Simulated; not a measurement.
# Rb2K2Ti2Se6, a composed functional: a self-consistent calculation at fixed positions

Program: an electronic-structure code (development build), plane waves with its own PAW datasets. The cell is a known structure type with other elements put in, at an estimated volume. It was generated, and needn't be a real material.

## Input

Lengths are in Å, energies in eV and positions fractional. Keys for the starting density, mixing and convergence are left out.

```yaml
crystal:
  lattice:
    - [4.302381, 0.0, 0.0]
    - [2.15119, -7.630332, 0.0]
    - [0.0, 0.0, -11.061803]
  atoms:
    - { symbol: Rb, position: [0.74604, 0.50792, 0.75] }
    - { symbol: Rb, position: [0.25396, 0.49208, 0.25] }
    - { symbol: K, position: [0.0, 0.0, 0.0] }
    - { symbol: K, position: [0.0, 0.0, 0.5] }
    - { symbol: Ti, position: [0.45827, 0.08346, 0.75] }
    - { symbol: Ti, position: [0.54173, 0.91654, 0.25] }
    - { symbol: Se, position: [0.06557, 0.86886, 0.75] }
    - { symbol: Se, position: [0.93443, 0.13114, 0.25] }
    - { symbol: Se, position: [0.37264, 0.25472, 0.95863] }
    - { symbol: Se, position: [0.62736, 0.74528, 0.45863] }
    - { symbol: Se, position: [0.62736, 0.74528, 0.04137] }
    - { symbol: Se, position: [0.37264, 0.25472, 0.54137] }
kpoints:
  mp_grid: { grid: [4, 3, 2], shift: [0.5, 0.5, 0.0] }
magnetization:
  spin_polarized: false
scf:
  occupations: { method: fermi_dirac }
  lower_state_search: "off"
hamiltonian:
  pseudopotentials: { kind: paw }
  xc: { exchange: r2scan, correlation: pbesol }
basis:
  ecutwfc: 500
```

## Result

- Free energy: -47593.3420 eV per cell, -3966.1118 eV per atom (its zero depends on the PAW datasets)
- Energy extrapolated to zero smearing: -47593.3336 eV per cell
- Valence electrons: 156
- k-points at the start of the run: 12
- Spin: not polarised

Electrons near each atom are the smooth valence density's integral over a sphere (radii in Å: Rb 1.40, K 1.40, Ti 1.40, Se 1.40). The spheres may overlap, only waves up to 11 Å⁻¹ are summed, and the values aren't ionic charges.

| Atom | Electrons |
|---|---|
| Rb 1 | 7.48 |
| Rb 2 | 7.48 |
| K 3 | 8.01 |
| K 4 | 8.01 |
| Ti 5 | 10.46 |
| Ti 6 | 10.46 |
| Se 7 | 15.07 |
| Se 8 | 15.07 |
| Se 9 | 14.98 |
| Se 10 | 14.98 |
| Se 11 | 14.98 |
| Se 12 | 14.98 |

Long-wave Fourier components of the smooth valence density, as its integral over the cell times exp(-iG·r), in electrons:

| h k l | d, Å | Re | Im |
|---|---|---|---|
| 0 1 0 | 7.630 | 37.8 | 0.00 |
| 0 1 1 | 6.281 | 3.32 | 0.00 |
| 0 1 -1 | 6.281 | -3.32 | 0.00 |
| 0 0 2 | 5.531 | 2.55 | 0.00 |
| 0 1 2 | 4.478 | -9.74 | 0.00 |
| 0 1 -2 | 4.478 | -9.74 | 0.00 |
| 1 0 0 | 4.141 | -16.7 | 0.00 |
| 1 1 0 | 4.141 | -16.7 | 0.00 |
| 1 0 1 | 3.878 | 13.0 | 0.00 |
| 1 0 -1 | 3.878 | -13.0 | 0.00 |
| 1 1 1 | 3.878 | -13.0 | 0.00 |
| 1 1 -1 | 3.878 | 13.0 | 0.00 |
| 0 2 0 | 3.815 | -20.6 | 0.00 |
| 0 2 1 | 3.607 | -9.98 | 0.00 |

This state isn't known to be the ground state.
